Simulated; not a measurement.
# F12Ba2Pb2, PBE: a self-consistent calculation at fixed positions

Program: an electronic-structure code (development build), plane waves with its own PAW datasets. The cell is strained, with displaced atoms. It was generated, and needn't be a real material.

## Input

Lengths are in Å, energies in eV and positions fractional. Keys for the starting density, mixing and convergence are left out.

```yaml
crystal:
  lattice:
    - [5.440106, 0.672464, -4.758292]
    - [-0.558075, 4.785997, -0.00383]
    - [4.31912, -0.627693, 4.80466]
  atoms:
    - { symbol: F, position: [0.220068, 0.261855, 0.054515] }
    - { symbol: F, position: [0.698629, 0.243191, 0.589412] }
    - { symbol: F, position: [0.283512, 0.199341, 0.552711] }
    - { symbol: F, position: [0.804961, 0.304129, 0.094062] }
    - { symbol: F, position: [0.014529, 0.863505, 0.287771] }
    - { symbol: F, position: [0.515582, 0.890779, 0.756589] }
    - { symbol: F, position: [0.308291, 0.751389, 0.42308] }
    - { symbol: F, position: [0.809866, 0.713809, 0.947529] }
    - { symbol: F, position: [0.009289, 0.074879, 0.679461] }
    - { symbol: F, position: [0.499347, 0.122139, 0.217796] }
    - { symbol: F, position: [0.186343, 0.769675, 0.934724] }
    - { symbol: F, position: [0.692205, 0.693692, 0.425639] }
    - { symbol: Ba, position: [0.01215, 0.463946, 0.473376] }
    - { symbol: Ba, position: [0.490836, 0.453553, 0.005572] }
    - { symbol: Pb, position: [0.002819, 0.031777, 0.033616] }
    - { symbol: Pb, position: [0.508947, 0.942968, 0.479925] }
kpoints:
  mp_grid: { grid: [3, 4, 3], shift: [0.0, 0.5, 0.5] }
magnetization:
  spin_polarized: false
scf:
  occupations: { method: fermi_dirac }
  lower_state_search: "off"
hamiltonian:
  pseudopotentials: { kind: paw }
  xc: pbe
basis:
  ecutwfc: 420
```

## Result

- Free energy: -45412.5609 eV per cell, -2838.2851 eV per atom (its zero depends on the PAW datasets)
- Energy extrapolated to zero smearing: -45412.5609 eV per cell
- Valence electrons: 132
- k-points at the start of the run: 18
- Spin: not polarised

Electrons near each atom are the smooth valence density's integral over a sphere (radii in Å: F 0.96, Ba 1.40, Pb 1.40). The spheres may overlap, only waves up to 11 Å⁻¹ are summed, and the values aren't ionic charges.

| Atom | Electrons |
|---|---|
| F 1 | 6.83 |
| F 2 | 6.73 |
| F 3 | 6.77 |
| F 4 | 6.76 |
| F 5 | 6.78 |
| F 6 | 6.83 |
| F 7 | 6.94 |
| F 8 | 6.71 |
| F 9 | 6.69 |
| F 10 | 6.78 |
| F 11 | 6.81 |
| F 12 | 6.88 |
| Ba 13 | 7.42 |
| Ba 14 | 7.48 |
| Pb 15 | 12.87 |
| Pb 16 | 13.77 |

Long-wave Fourier components of the smooth valence density, as the integral over the cell of the density times exp(-iG·r), in electrons:

| h k l | d, Å | Re | Im |
|---|---|---|---|
| 1 0 0 | 7.258 | 0.29 | -1.34 |
| 0 0 1 | 6.392 | -2.55 | -7.06 |
| 1 0 1 | 4.811 | 16.1 | -1.68 |
| 1 0 -1 | 4.784 | 17.3 | 1.18 |
| 0 1 0 | 4.745 | 24.3 | 0.04 |
| 0 1 -1 | 4.173 | -4.69 | -7.54 |
| 1 1 0 | 3.984 | -0.72 | -8.46 |
| 1 -1 0 | 3.960 | 0.56 | -4.33 |
| 2 0 0 | 3.629 | 12.3 | -4.04 |
| 1 1 -1 | 3.621 | 12.5 | 6.84 |
| 1 -1 1 | 3.614 | 12.2 | -6.16 |
| 0 1 1 | 3.528 | -4.97 | -2.12 |
| 0 0 2 | 3.196 | 31.2 | -4.39 |
| 1 1 1 | 3.183 | 22.3 | 6.07 |

This state isn't known to be the ground state.
